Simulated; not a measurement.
# Ag4Lu, PBE: a self-consistent calculation at fixed positions

Program: an electronic-structure code (development build), plane waves with its own PAW datasets. The cell is disordered. It was generated, and needn't be a real material.

## Input

Lengths are in Å, energies in eV and positions fractional. Keys for the starting density, mixing and convergence are left out.

```yaml
crystal:
  lattice:
    - [4.857296, 0.105997, -0.215105]
    - [0.521113, 4.667487, -0.638054]
    - [-0.1041, 0.129993, 4.638901]
  atoms:
    - { symbol: Ag, position: [0.673454, 0.120197, 0.971865] }
    - { symbol: Ag, position: [0.437095, 0.273328, 0.469814] }
    - { symbol: Ag, position: [0.343979, 0.782418, 0.723568] }
    - { symbol: Ag, position: [0.957637, 0.119087, 0.475599] }
    - { symbol: Lu, position: [0.995531, 0.579158, 0.110889] }
kpoints:
  mp_grid: { grid: [4, 4, 4], shift: [0.5, 0.0, 0.0] }
magnetization:
  spin_polarized: false
scf:
  occupations: { method: fermi_dirac }
  lower_state_search: "off"
hamiltonian:
  pseudopotentials: { kind: paw }
  xc: pbe
basis:
  ecutwfc: 420
```

## Result

- Free energy: -45093.2389 eV per cell, -9018.6478 eV per atom (its zero depends on the PAW datasets)
- Energy extrapolated to zero smearing: -45093.1997 eV per cell
- Valence electrons: 101
- k-points at the start of the run: 32
- Spin: not polarised

Electrons near each atom are the smooth valence density's integral over a sphere (radii in Å: Ag 1.40, Lu 1.40). The spheres may overlap, only waves up to 11 Å⁻¹ are summed, and the values aren't ionic charges.

| Atom | Electrons |
|---|---|
| Ag 1 | 18.31 |
| Ag 2 | 18.34 |
| Ag 3 | 18.21 |
| Ag 4 | 18.35 |
| Lu 5 | 22.75 |

Long-wave Fourier components of the smooth valence density, as its integral over the cell times exp(-iG·r), in electrons:

| h k l | d, Å | Re | Im |
|---|---|---|---|
| 1 0 0 | 4.811 | 5.29 | -0.49 |
| 0 1 0 | 4.670 | 5.82 | -11.9 |
| 0 0 1 | 4.608 | -2.32 | -0.33 |
| 1 1 0 | 3.595 | 6.12 | 19.2 |
| 0 1 -1 | 3.461 | -0.81 | 4.19 |
| 1 0 -1 | 3.417 | -0.60 | 36.0 |
| 1 0 1 | 3.245 | 17.0 | -4.06 |
| 1 -1 0 | 3.151 | -25.9 | 0.34 |
| 0 1 1 | 3.125 | -19.9 | 29.8 |
| 1 1 -1 | 3.010 | -30.9 | -4.89 |
| 1 1 1 | 2.686 | -4.40 | 28.8 |
| 1 -1 1 | 2.644 | -41.3 | -8.58 |
| 1 -1 -1 | 2.560 | -20.2 | 2.19 |
| 2 0 0 | 2.405 | 21.1 | 14.6 |

This state isn't known to be the ground state.
